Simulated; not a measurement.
# Se2Sn3Hf2HGaCa, PBE: a self-consistent calculation at fixed positions

Program: an electronic-structure code (development build), plane waves with its own PAW datasets. The cell is a stack of two films. It was generated, and needn't be a real material.

## Input

Lengths are in Å, energies in eV and positions fractional. Keys for the starting density, mixing and convergence are left out.

```yaml
crystal:
  lattice:
    - [4.059045, 0.009346, 0.001038]
    - [0.010008, 4.335864, -0.000127]
    - [0.002953, -0.000336, 11.5125]
  atoms:
    - { symbol: Se, position: [0.336476, 0.327001, 0.059894] }
    - { symbol: Se, position: [0.850194, 0.841121, 0.535574] }
    - { symbol: Sn, position: [0.365926, 0.862589, 0.301829] }
    - { symbol: Sn, position: [0.841664, 0.36851, 0.309778] }
    - { symbol: Hf, position: [0.369626, 0.319574, 0.451264] }
    - { symbol: Hf, position: [0.807506, 0.818092, 0.13564] }
    - { symbol: H, position: [0.274531, 0.119365, 0.681656] }
    - { symbol: Sn, position: [0.312249, 0.573816, 0.920577] }
    - { symbol: Ga, position: [0.238405, 0.470949, 0.66028] }
    - { symbol: Ca, position: [0.711162, 0.090626, 0.779805] }
kpoints:
  mp_grid: { grid: [5, 4, 2], shift: [0.5, 0.5, 0.5] }
magnetization:
  spin_polarized: false
scf:
  occupations: { method: fermi_dirac }
  lower_state_search: "off"
hamiltonian:
  pseudopotentials: { kind: paw }
  xc: pbe
basis:
  ecutwfc: 420
```

## Result

- Free energy: -66063.2815 eV per cell, -6606.3282 eV per atom (its zero depends on the PAW datasets)
- Energy extrapolated to zero smearing: -66063.2169 eV per cell
- Valence electrons: 150
- k-points at the start of the run: 20
- Spin: not polarised

Electrons near each atom are the smooth valence density's integral over a sphere (radii in Å: Se 1.40, Sn 1.40, Hf 1.40, H 0.66, Ga 1.40, Ca 1.40). The spheres may overlap, only waves up to 11 Å⁻¹ are summed, and the values aren't ionic charges.

| Atom | Electrons |
|---|---|
| Se 1 | 15.84 |
| Se 2 | 14.98 |
| Sn 3 | 12.73 |
| Sn 4 | 12.74 |
| Hf 5 | 24.29 |
| Hf 6 | 23.97 |
| H 7 | 0.72 |
| Sn 8 | 13.06 |
| Ga 9 | 12.29 |
| Ca 10 | 8.51 |

Long-wave Fourier components of the smooth valence density, as its integral over the cell times exp(-iG·r), in electrons:

| h k l | d, Å | Re | Im |
|---|---|---|---|
| 0 0 1 | 11.512 | -11.0 | -26.7 |
| 0 0 2 | 5.756 | 13.9 | -8.29 |
| 0 1 0 | 4.336 | -12.6 | -1.85 |
| 1 0 0 | 4.059 | -12.1 | -9.44 |
| 0 1 -1 | 4.058 | -5.41 | 20.4 |
| 0 1 1 | 4.058 | 6.17 | 7.21 |
| 0 0 3 | 3.837 | -8.01 | -15.4 |
| 1 0 1 | 3.829 | 12.2 | 5.89 |
| 1 0 -1 | 3.827 | -10.8 | 3.61 |
| 0 1 -2 | 3.463 | -31.8 | -0.47 |
| 0 1 2 | 3.463 | 8.65 | -17.9 |
| 1 0 2 | 3.318 | 7.75 | -34.4 |
| 1 0 -2 | 3.316 | -25.6 | -0.94 |
| 1 1 0 | 2.970 | -20.0 | 50.6 |

This state isn't known to be the ground state.
